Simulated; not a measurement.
# Au4Se8Na4, PBE: a self-consistent calculation at fixed positions

Program: an electronic-structure code (development build), plane waves with its own PAW datasets. The cell is strained, with displaced atoms. It was generated, and needn't be a real material.

## Input

Lengths are in Å, energies in eV and positions fractional. Keys for the starting density, mixing and convergence are left out.

```yaml
crystal:
  lattice:
    - [6.943997, -0.109298, -0.007641]
    - [-0.13092, 8.91361, 0.180702]
    - [-1.761575, 0.167617, 6.53174]
  atoms:
    - { symbol: Au, position: [0.215859, 0.630739, 0.020142] }
    - { symbol: Au, position: [0.781583, 0.114921, 0.499748] }
    - { symbol: Au, position: [0.75544, 0.375016, 0.988398] }
    - { symbol: Au, position: [0.218446, 0.860485, 0.496902] }
    - { symbol: Se, position: [0.414688, 0.834053, 0.2492] }
    - { symbol: Se, position: [0.558062, 0.323159, 0.252085] }
    - { symbol: Se, position: [0.568376, 0.170333, 0.765328] }
    - { symbol: Se, position: [0.408759, 0.658464, 0.731981] }
    - { symbol: Na, position: [0.281209, 0.386256, 0.499189] }
    - { symbol: Na, position: [0.730197, 0.868767, 0.011879] }
    - { symbol: Na, position: [0.739267, 0.637912, 0.508193] }
    - { symbol: Na, position: [0.269988, 0.128746, 0.959222] }
    - { symbol: Se, position: [0.982706, 0.578602, 0.219964] }
    - { symbol: Se, position: [0.02497, 0.073438, 0.291075] }
    - { symbol: Se, position: [0.017508, 0.440785, 0.785698] }
    - { symbol: Se, position: [0.970075, 0.913296, 0.708215] }
kpoints:
  mp_grid: { grid: [3, 2, 3], shift: [0.5, 0.0, 0.5] }
magnetization:
  spin_polarized: false
scf:
  occupations: { method: fermi_dirac }
  lower_state_search: "off"
hamiltonian:
  pseudopotentials: { kind: paw }
  xc: pbe
basis:
  ecutwfc: 420
```

## Result

- Free energy: -102303.1859 eV per cell, -6393.9491 eV per atom (its zero depends on the PAW datasets)
- Energy extrapolated to zero smearing: -102303.1781 eV per cell
- Valence electrons: 240
- k-points at the start of the run: 10
- Spin: not polarised

Electrons near each atom are the smooth valence density's integral over a sphere (radii in Å: Au 1.40, Se 1.40, Na 1.40). The spheres may overlap, only waves up to 11 Å⁻¹ are summed, and the values aren't ionic charges.

| Atom | Electrons |
|---|---|
| Au 1 | 17.91 |
| Au 2 | 17.84 |
| Au 3 | 17.82 |
| Au 4 | 17.93 |
| Se 5 | 15.03 |
| Se 6 | 14.94 |
| Se 7 | 14.96 |
| Se 8 | 14.97 |
| Na 9 | 8.24 |
| Na 10 | 8.21 |
| Na 11 | 8.23 |
| Na 12 | 8.25 |
| Se 13 | 15.02 |
| Se 14 | 14.98 |
| Se 15 | 14.97 |
| Se 16 | 15.05 |

Long-wave Fourier components of the smooth valence density, as the integral over the cell of the density times exp(-iG·r), in electrons:

| h k l | d, Å | Re | Im |
|---|---|---|---|
| 0 1 0 | 8.905 | -1.26 | 5.05 |
| 1 0 0 | 6.702 | 12.7 | -3.13 |
| 0 0 1 | 6.526 | -2.34 | 0.30 |
| 1 0 -1 | 5.437 | -0.05 | 1.78 |
| 1 -1 0 | 5.403 | -40.7 | -5.01 |
| 0 1 1 | 5.371 | -30.1 | -6.25 |
| 1 1 0 | 5.308 | 42.0 | 11.4 |
| 0 1 -1 | 5.162 | -34.8 | -2.62 |
| 1 -1 -1 | 4.747 | -8.39 | -7.08 |
| 1 1 -1 | 4.541 | -5.59 | 1.68 |
| 0 2 0 | 4.452 | 1.03 | -2.17 |
| 1 0 1 | 4.164 | -6.13 | 1.48 |
| 1 1 1 | 3.794 | -34.5 | -2.33 |
| 0 2 1 | 3.751 | 3.04 | 2.67 |

This state isn't known to be the ground state.
